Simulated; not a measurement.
# ThSb, ωPBEh: a self-consistent calculation at fixed positions

Program: an electronic-structure code (development build), plane waves with its own PAW datasets. The cell is a known structure type with other elements put in, at an estimated volume. It was generated, and needn't be a real material.

## Input

Lengths are in Å, energies in eV and positions fractional. Keys for the starting density, mixing and convergence are left out.

```yaml
crystal:
  lattice:
    - [0.0, 3.191572, 3.191572]
    - [3.191572, 0.0, 3.191572]
    - [3.191572, 3.191572, 0.0]
  atoms:
    - { symbol: Th, position: [0.0, 0.0, 0.0] }
    - { symbol: Sb, position: [0.5, 0.5, 0.5] }
kpoints:
  mp_grid: { grid: [3, 3, 3], shift: [0, 0, 0] }
magnetization:
  spin_polarized: false
scf:
  occupations: { method: fermi_dirac }
hamiltonian:
  pseudopotentials: { kind: paw }
  xc: wpbeh
basis:
  ecutwfc: 420
```

## Result

The hybrid ran on the mesh above. Its free energy and density were then corrected to a 5×5×5 mesh, by adding the change that a PBE run showed between the two meshes.

- Free energy: -19709.3012 eV per cell, -9854.6506 eV per atom (its zero depends on the PAW datasets)
- Valence electrons: 27
- k-points at the start of the run: 4
- Spin: not polarised

Electrons near each atom are the smooth valence density's integral over a sphere (radii in Å: Th 1.40, Sb 1.40). The spheres may overlap, only waves up to 11 Å⁻¹ are summed, and the values aren't ionic charges.

| Atom | Electrons |
|---|---|
| Th 1 | 8.41 |
| Sb 2 | 13.35 |

Long-wave Fourier components of the smooth valence density, as its integral over the cell times exp(-iG·r), in electrons:

| h k l | d, Å | Re | Im |
|---|---|---|---|
| 1 1 1 | 3.685 | -5.10 | 0.00 |
| 0 0 1 | 3.685 | -5.10 | 0.00 |
| 0 1 0 | 3.685 | -5.10 | 0.00 |
| 1 0 0 | 3.685 | -5.10 | 0.00 |
| 0 1 1 | 3.192 | 13.5 | 0.00 |
| 1 0 1 | 3.192 | 13.5 | 0.00 |
| 1 1 0 | 3.192 | 13.5 | 0.00 |
| 1 1 2 | 2.257 | 8.44 | 0.00 |
| 1 2 1 | 2.257 | 8.44 | 0.00 |
| 1 -1 0 | 2.257 | 8.44 | 0.00 |
| 2 1 1 | 2.257 | 8.44 | 0.00 |
| 0 1 -1 | 2.257 | 8.44 | 0.00 |
| 1 0 -1 | 2.257 | 8.44 | 0.00 |
| 0 2 1 | 1.925 | -4.66 | 0.00 |

This state isn't known to be the ground state.
